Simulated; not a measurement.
# F6Ge8Li8, a composed functional: a self-consistent calculation at fixed positions

Program: an electronic-structure code (development build), plane waves with its own PAW datasets. The cell is a slab in vacuum. It was generated, and needn't be a real material.

## Input

Lengths are in Å, energies in eV and positions fractional. Keys for the starting density, mixing and convergence are left out.

```yaml
crystal:
  lattice:
    - [6.061973, 0.0, 0.0]
    - [-3.076102, 6.926692, 0.0]
    - [0.0, 0.0, 24.24071858]
  atoms:
    - { symbol: F, position: [0.998092, 0.009373, 0.35064967] }
    - { symbol: F, position: [0.125643, 0.185992, 0.51099646] }
    - { symbol: F, position: [0.397933, 0.772924, 0.37456688] }
    - { symbol: F, position: [0.453673, 0.931095, 0.53937991] }
    - { symbol: F, position: [0.699562, 0.428756, 0.49562123] }
    - { symbol: F, position: [0.816268, 0.598027, 0.64935033] }
    - { symbol: Ge, position: [0.728138, 0.103488, 0.43182957] }
    - { symbol: Ge, position: [0.817073, 0.266486, 0.58975794] }
    - { symbol: Ge, position: [0.361609, 0.093467, 0.43400506] }
    - { symbol: Ge, position: [0.436705, 0.241203, 0.58769105] }
    - { symbol: Ge, position: [0.284526, 0.563003, 0.48073516] }
    - { symbol: Ge, position: [0.367767, 0.740379, 0.63634294] }
    - { symbol: Ge, position: [0.801756, 0.630398, 0.39060455] }
    - { symbol: Ge, position: [0.905279, 0.784666, 0.54452433] }
    - { symbol: Li, position: [0.704705, 0.7896, 0.46112251] }
    - { symbol: Li, position: [0.782909, 0.958033, 0.61810076] }
    - { symbol: Li, position: [0.081284, 0.784958, 0.45704262] }
    - { symbol: Li, position: [0.169306, 0.97617, 0.6175287] }
    - { symbol: Li, position: [0.374619, 0.402069, 0.40494758] }
    - { symbol: Li, position: [0.499427, 0.573658, 0.56529188] }
    - { symbol: Li, position: [0.03128, 0.411012, 0.4056125] }
    - { symbol: Li, position: [0.113953, 0.580013, 0.56507549] }
kpoints:
  mp_grid: { grid: [3, 3, 1], shift: [0.0, 0.0, 0.0] }
magnetization:
  spin_polarized: false
scf:
  occupations: { method: fermi_dirac }
  lower_state_search: "off"
hamiltonian:
  pseudopotentials: { kind: paw }
  xc:
    exchange: { pbe: { weight: 1.0, kappa: 0.708, mu: 0.1295 } }
    correlation: lyp
efield:
  axis: 3
  dipole_correction: true
basis:
  ecutwfc: 420
```

## Result

- Free energy: -40409.9670 eV per cell, -1836.8167 eV per atom (its zero depends on the PAW datasets)
- Energy extrapolated to zero smearing: -40409.7752 eV per cell
- Valence electrons: 178
- k-points at the start of the run: 5
- Spin: not polarised

Electrons near each atom are the smooth valence density's integral over a sphere (radii in Å: F 0.96, Ge 1.40, Li 1.40). The spheres may overlap, only waves up to 11 Å⁻¹ are summed, and the values aren't ionic charges.

| Atom | Electrons |
|---|---|
| F 1 | 6.52 |
| F 2 | 6.57 |
| F 3 | 6.53 |
| F 4 | 6.57 |
| F 5 | 6.57 |
| F 6 | 6.54 |
| Ge 7 | 12.75 |
| Ge 8 | 12.76 |
| Ge 9 | 12.76 |
| Ge 10 | 12.83 |
| Ge 11 | 12.77 |
| Ge 12 | 12.56 |
| Ge 13 | 12.52 |
| Ge 14 | 12.76 |
| Li 15 | 3.15 |
| Li 16 | 2.89 |
| Li 17 | 3.21 |
| Li 18 | 3.08 |
| Li 19 | 2.88 |
| Li 20 | 3.08 |
| Li 21 | 2.88 |
| Li 22 | 3.22 |

Long-wave Fourier components of the smooth valence density, as its integral over the cell times exp(-iG·r), in electrons:

| h k l | d, Å | Re | Im |
|---|---|---|---|
| 0 0 1 | 24.241 | -150 | 5.71 |
| 0 0 2 | 12.120 | 82.5 | -6.94 |
| 0 0 3 | 8.080 | -11.1 | 2.97 |
| 0 1 0 | 6.927 | 3.92 | 9.07 |
| 0 1 1 | 6.660 | -3.30 | -10.5 |
| 0 1 -1 | 6.660 | -2.97 | 3.64 |
| 0 0 4 | 6.060 | -32.2 | 2.87 |
| 0 1 2 | 6.014 | -0.83 | 0.08 |
| 0 1 -2 | 6.014 | 2.96 | -16.3 |
| 1 -1 0 | 5.567 | -7.83 | -11.6 |
| 1 0 0 | 5.540 | -9.15 | 6.14 |
| 1 -1 1 | 5.426 | 8.43 | 1.02 |
| 1 -1 -1 | 5.426 | 4.97 | 18.7 |
| 1 0 1 | 5.401 | 9.70 | -9.58 |

This state isn't known to be the ground state.
